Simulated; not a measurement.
# Ga5Ge, r2SCAN: a self-consistent calculation at fixed positions

Program: an electronic-structure code (development build), plane waves with its own PAW datasets. The system is an isolated atom, molecule or cluster in a periodic box.

## Input

Lengths are in Å, energies in eV and positions fractional. Keys for the starting density, mixing and convergence are left out.

```yaml
crystal:
  lattice:
    - [14.994138, 0.0, 0.0]
    - [0.0, 14.994138, 0.0]
    - [0.0, 0.0, 14.994138]
  atoms:
    - { symbol: Ga, position: [0.390805698, 0.390805698, 0.405948146] }
    - { symbol: Ga, position: [0.5, 0.5, 0.5] }
    - { symbol: Ge, position: [0.5, 0.5, 0.681605979] }
    - { symbol: Ga, position: [0.390805698, 0.609194302, 0.405948146] }
    - { symbol: Ga, position: [0.609194302, 0.390805698, 0.405948146] }
    - { symbol: Ga, position: [0.609194302, 0.609194302, 0.405948146] }
kpoints:
  mp_grid: { grid: [1, 1, 1], shift: [0.0, 0.0, 0.0] }
magnetization:
  spin_polarized: false
scf:
  occupations: { method: fermi_dirac }
  lower_state_search: "off"
hamiltonian:
  pseudopotentials: { kind: paw }
  xc: r2scan
total_charge: 1
basis:
  ecutwfc: 500
```

## Result

- Free energy: -23240.5149 eV per cell, -3873.4191 eV per atom (its zero depends on the PAW datasets)
- Energy extrapolated to zero smearing: -23240.3524 eV per cell
- Valence electrons: 78
- k-points at the start of the run: 1
- Spin: not polarised

Electrons near each atom are the smooth valence density's integral over a sphere (radii in Å: Ga 1.40, Ge 1.40). The spheres may overlap, only waves up to 11 Å⁻¹ are summed, and the values aren't ionic charges.

| Atom | Electrons |
|---|---|
| Ga 1 | 11.54 |
| Ga 2 | 11.98 |
| Ge 3 | 12.31 |
| Ga 4 | 11.54 |
| Ga 5 | 11.54 |
| Ga 6 | 11.54 |

Long-wave Fourier components of the smooth valence density, as its integral over the cell times exp(-iG·r), in electrons:

| h k l | d, Å | Re | Im |
|---|---|---|---|
| 0 0 1 | 14.994 | -60.2 | -15.7 |
| 0 1 0 | 14.994 | -65.2 | 0.00 |
| 1 0 0 | 14.994 | -65.2 | 0.00 |
| 0 1 1 | 10.602 | 49.9 | 9.18 |
| 0 1 -1 | 10.602 | 49.9 | -9.18 |
| 1 0 1 | 10.602 | 49.9 | 9.18 |
| 1 0 -1 | 10.602 | 49.9 | -9.18 |
| 1 1 0 | 10.602 | 55.5 | 0.00 |
| 1 -1 0 | 10.602 | 55.5 | 0.00 |
| 1 1 1 | 8.657 | -42.0 | -4.31 |
| 1 1 -1 | 8.657 | -42.0 | 4.31 |
| 1 -1 1 | 8.657 | -42.0 | -4.31 |
| 1 -1 -1 | 8.657 | -42.0 | 4.31 |
| 0 0 2 | 7.497 | 22.0 | 34.4 |

This state isn't known to be the ground state.
